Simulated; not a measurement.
# Pt2Pb2, PBEsol: a self-consistent calculation at fixed positions

Program: an electronic-structure code (development build), plane waves with its own PAW datasets. The cell is a known structure type with other elements put in, at an estimated volume. It was generated, and needn't be a real material.

## Input

Lengths are in Å, energies in eV and positions fractional. Keys for the starting density, mixing and convergence are left out.

```yaml
crystal:
  lattice:
    - [4.273061, 0.0, 0.0]
    - [-2.13653, 3.70058, 0.0]
    - [0.0, 0.0, 5.436641]
  atoms:
    - { symbol: Pt, position: [0.0, 0.0, 0.0] }
    - { symbol: Pt, position: [0.0, 0.0, 0.5] }
    - { symbol: Pb, position: [0.33333, 0.66667, 0.25] }
    - { symbol: Pb, position: [0.66666, 0.33333, 0.75] }
kpoints:
  mp_grid: { grid: [5, 5, 4], shift: [0.0, 0.0, 0.0] }
magnetization:
  spin_polarized: false
scf:
  occupations: { method: cold, width: 0.0189 }
  lower_state_search: "off"
hamiltonian:
  pseudopotentials: { kind: paw }
  xc: pbesol
basis:
  ecutwfc: 420
```

## Result

- Free energy: -48278.3836 eV per cell, -12069.5959 eV per atom (its zero depends on the PAW datasets)
- Energy extrapolated to zero smearing: -48278.3834 eV per cell
- Valence electrons: 64
- k-points at the start of the run: 15
- Spin: not polarised

Electrons near each atom are the smooth valence density's integral over a sphere (radii in Å: Pt 1.40, Pb 1.40). The spheres may overlap, only waves up to 11 Å⁻¹ are summed, and the values aren't ionic charges.

| Atom | Electrons |
|---|---|
| Pt 1 | 17.09 |
| Pt 2 | 17.09 |
| Pb 3 | 12.13 |
| Pb 4 | 12.13 |

Long-wave Fourier components of the smooth valence density, as its integral over the cell times exp(-iG·r), in electrons:

| h k l | d, Å | Re | Im |
|---|---|---|---|
| 1 0 0 | 3.701 | 16.6 | 0.00 |
| 1 -1 0 | 3.701 | 16.6 | 0.00 |
| 0 1 0 | 3.701 | 16.6 | 0.00 |
| 1 0 1 | 3.059 | -13.2 | 0.00 |
| 1 0 -1 | 3.059 | 13.2 | 0.00 |
| 1 -1 1 | 3.059 | 13.2 | 0.00 |
| 1 -1 -1 | 3.059 | -13.2 | 0.00 |
| 0 1 1 | 3.059 | 13.2 | 0.00 |
| 0 1 -1 | 3.059 | -13.2 | 0.00 |
| 0 0 2 | 2.718 | 6.29 | 0.00 |
| 1 0 2 | 2.191 | 19.8 | 0.00 |
| 1 0 -2 | 2.191 | 19.8 | 0.00 |
| 1 -1 2 | 2.191 | 19.8 | 0.00 |
| 1 -1 -2 | 2.191 | 19.8 | 0.00 |

This state isn't known to be the ground state.
